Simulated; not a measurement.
# InLaPt2, r2SCAN: a self-consistent calculation at fixed positions

Program: an electronic-structure code (development build), plane waves with its own PAW datasets. The cell is a known structure type with other elements put in, then strained and with its atoms displaced. It was generated, and needn't be a real material.

## Input

Lengths are in Å, energies in eV and positions fractional. Keys for the starting density, mixing and convergence are left out.

```yaml
crystal:
  lattice:
    - [0.00376, 3.481259, 3.435867]
    - [3.461576, 0.025002, 3.414625]
    - [3.461371, 3.459812, 0.025207]
  atoms:
    - { symbol: In, position: [0.006574, 0.008297, 0.984833] }
    - { symbol: La, position: [0.51492, 0.505724, 0.474907] }
    - { symbol: Pt, position: [0.246312, 0.240362, 0.251871] }
    - { symbol: Pt, position: [0.732553, 0.765513, 0.769882] }
kpoints:
  mp_grid: { grid: [5, 5, 5], shift: [0.5, 0.5, 0.5] }
magnetization:
  spin_polarized: false
scf:
  occupations: { method: fermi_dirac, width: 0.0192 }
  lower_state_search: "off"
hamiltonian:
  pseudopotentials: { kind: paw }
  xc: r2scan
basis:
  ecutwfc: 500
```

## Result

- Free energy: -36953.3743 eV per cell, -9238.3436 eV per atom (its zero depends on the PAW datasets)
- Energy extrapolated to zero smearing: -36953.3736 eV per cell
- Valence electrons: 60
- k-points at the start of the run: 63
- Spin: not polarised

Electrons near each atom are the smooth valence density's integral over a sphere (radii in Å: In 1.40, La 1.40, Pt 1.40). The spheres may overlap, only waves up to 11 Å⁻¹ are summed, and the values aren't ionic charges.

| Atom | Electrons |
|---|---|
| In 1 | 11.49 |
| La 2 | 8.40 |
| Pt 3 | 17.06 |
| Pt 4 | 17.07 |

Long-wave Fourier components of the smooth valence density, as its integral over the cell times exp(-iG·r), in electrons:

| h k l | d, Å | Re | Im |
|---|---|---|---|
| 1 1 1 | 3.997 | 0.81 | -0.10 |
| 1 0 0 | 3.991 | 2.16 | 0.10 |
| 0 1 0 | 3.958 | 5.43 | -0.31 |
| 0 0 1 | 3.958 | 4.87 | -0.16 |
| 0 1 1 | 3.460 | -10.9 | 3.12 |
| 1 0 1 | 3.458 | -11.2 | 0.84 |
| 1 1 0 | 3.412 | -11.1 | -2.61 |
| 1 1 2 | 2.447 | 25.8 | -0.47 |
| 2 1 1 | 2.445 | 26.1 | 0.39 |
| 1 -1 0 | 2.444 | 25.9 | 1.39 |
| 1 2 1 | 2.431 | 25.7 | -0.99 |
| 1 0 -1 | 2.428 | 25.5 | 0.87 |
| 0 1 -1 | 2.413 | 25.5 | -0.50 |
| 2 1 2 | 2.091 | 4.85 | 0.10 |

This state isn't known to be the ground state.
